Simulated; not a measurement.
# CoMn, PBE: a self-consistent calculation at fixed positions

Program: an electronic-structure code (development build), plane waves with its own PAW datasets. The cell is a known structure type with other elements put in, at an estimated volume. It was generated, and needn't be a real material.

## Input

Lengths are in Å, energies in eV and positions fractional. Keys for the starting density, mixing and convergence are left out.

```yaml
crystal:
  lattice:
    - [3.75033158, 1.87516579, 1.87516579]
    - [1.87516579, 3.75033158, 1.87516579]
    - [1.87516579, 1.87516579, 3.75033158]
  atoms:
    - { symbol: Co, position: [0.0, 0.0, 0.0], spin: 2.0, spin_axis: [-0.7741, -0.2871, -0.56422] }
    - { symbol: Mn, position: [0.5, 0.5, 0.5], spin: 2.99, spin_axis: [0.6858, -0.66931, 0.28585] }
kpoints:
  mp_grid: { grid: [8, 8, 8], shift: [0.0, 0.0, 0.0] }
magnetization:
  noncollinear: true
  spin_orbit: false
scf:
  occupations: { method: gaussian, width: 0.1576 }
hamiltonian:
  pseudopotentials: { kind: paw }
  xc: pbe
basis:
  ecutwfc: 420
```

## Result

The moments were held by a constraint that the input above leaves out: spin_locking {"lock_directions": true}.

- Free energy: -9024.2652 eV per cell, -4512.1326 eV per atom (its zero depends on the PAW datasets)
- Energy extrapolated to zero smearing: -9024.2374 eV per cell
- Valence electrons: 32
- k-points at the start of the run: 65
- Spin: spinor wavefunctions
- Total spin moment of the cell: about (0.9, -2.2, 0.1) μB

Electrons near each atom are the smooth valence density's integral over a sphere (radii in Å: Co 1.39, Mn 1.40). The spheres may overlap, only waves up to 11 Å⁻¹ are summed, and the values aren't ionic charges. The spin moments are the program's own, under a smooth weight round each atom that overlaps its neighbours', so an atom can show some of a neighbour's spin and they needn't add up to the total.

| Atom | Electrons | Spin moment (x, y, z), μB |
|---|---|---|
| Co 1 | 16.63 | -0.98, -0.39, -0.72 |
| Mn 2 | 14.53 | 1.74, -1.70, 0.72 |

Long-wave Fourier components of the smooth valence density, as its integral over the cell times exp(-iG·r), in electrons:

| h k l | d, Å | Re | Im |
|---|---|---|---|
| 1 1 1 | 4.330 | 2.16 | 0.00 |
| 1 0 0 | 2.261 | 2.14 | 0.00 |
| 0 0 1 | 2.261 | 2.14 | 0.00 |
| 0 1 0 | 2.261 | 2.14 | 0.00 |
| 1 0 1 | 2.165 | 18.2 | 0.00 |
| 1 1 0 | 2.165 | 18.2 | 0.00 |
| 2 2 2 | 2.165 | 18.2 | 0.00 |
| 0 1 1 | 2.165 | 18.2 | 0.00 |
| 2 1 1 | 1.875 | 15.9 | 0.00 |
| 1 1 2 | 1.875 | 15.9 | 0.00 |
| 1 2 1 | 1.875 | 15.9 | 0.00 |
| 2 2 1 | 1.721 | 1.93 | 0.00 |
| 2 1 2 | 1.721 | 1.93 | 0.00 |
| 1 2 2 | 1.721 | 1.93 | 0.00 |
